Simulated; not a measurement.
# Ba2LaHfO6, a composed functional: a self-consistent calculation at fixed positions

Program: an electronic-structure code (development build), plane waves with its own PAW datasets. The cell is a known structure type with other elements put in, at an estimated volume. It was generated, and needn't be a real material.

## Input

Lengths are in Å, energies in eV and positions fractional. Keys for the starting density, mixing and convergence are left out.

```yaml
crystal:
  lattice:
    - [0.0, 4.332969, 4.332969]
    - [4.332969, 0.0, 4.332969]
    - [4.332969, 4.332969, 0.0]
  atoms:
    - { symbol: Ba, position: [0.25, 0.25, 0.25] }
    - { symbol: Ba, position: [0.75, 0.75, 0.75] }
    - { symbol: La, position: [0.0, 0.0, 0.0] }
    - { symbol: Hf, position: [0.5, 0.5, 0.5] }
    - { symbol: O, position: [0.72814, 0.27186, 0.27186] }
    - { symbol: O, position: [0.27186, 0.72814, 0.27186] }
    - { symbol: O, position: [0.27186, 0.72814, 0.72814] }
    - { symbol: O, position: [0.72814, 0.27186, 0.72814] }
    - { symbol: O, position: [0.27186, 0.27186, 0.72814] }
    - { symbol: O, position: [0.72814, 0.72814, 0.27186] }
kpoints:
  mp_grid: { grid: [2, 2, 2], shift: [0, 0, 0] }
magnetization:
  spin_polarized: false
scf:
  occupations: { method: fermi_dirac, width: 0.0189 }
hamiltonian:
  pseudopotentials: { kind: paw }
  xc:
    exchange: pbe
    correlation: pbe
    exx: { coeff: 0.167, omega: 0.161 }
basis:
  ecutwfc: 420
```

## Result

The hybrid ran on the mesh above. Its free energy and density were then corrected to a 4×4×4 mesh, by adding the change that a PBE run showed between the two meshes.

- Free energy: -37297.1954 eV per cell, -3729.7195 eV per atom (its zero depends on the PAW datasets)
- Valence electrons: 93
- k-points at the start of the run: 3
- Spin: not polarised

Electrons near each atom are the smooth valence density's integral over a sphere (radii in Å: Ba 1.40, La 1.40, Hf 1.40, O 0.95). The spheres may overlap, only waves up to 11 Å⁻¹ are summed, and the values aren't ionic charges.

| Atom | Electrons |
|---|---|
| Ba 1 | 7.31 |
| Ba 2 | 7.31 |
| La 3 | 8.39 |
| Hf 4 | 25.13 |
| O 5 | 5.72 |
| O 6 | 5.72 |
| O 7 | 5.72 |
| O 8 | 5.72 |
| O 9 | 5.72 |
| O 10 | 5.72 |

Long-wave Fourier components of the smooth valence density, as its integral over the cell times exp(-iG·r), in electrons:

| h k l | d, Å | Re | Im |
|---|---|---|---|
| 0 0 1 | 5.003 | -19.2 | 0.00 |
| 0 1 0 | 5.003 | -19.2 | 0.00 |
| 1 0 0 | 5.003 | -19.2 | 0.00 |
| 1 1 1 | 5.003 | -19.2 | 0.00 |
| 0 1 1 | 4.333 | 27.2 | 0.00 |
| 1 0 1 | 4.333 | 27.2 | 0.00 |
| 1 1 0 | 4.333 | 27.2 | 0.00 |
| 0 1 -1 | 3.064 | 20.3 | 0.00 |
| 1 0 -1 | 3.064 | 20.3 | 0.00 |
| 1 1 2 | 3.064 | 20.3 | 0.00 |
| 1 2 1 | 3.064 | 20.3 | 0.00 |
| 1 -1 0 | 3.064 | 20.3 | 0.00 |
| 2 1 1 | 3.064 | 20.3 | 0.00 |
| 0 1 2 | 2.613 | -11.6 | 0.00 |

This state isn't known to be the ground state.
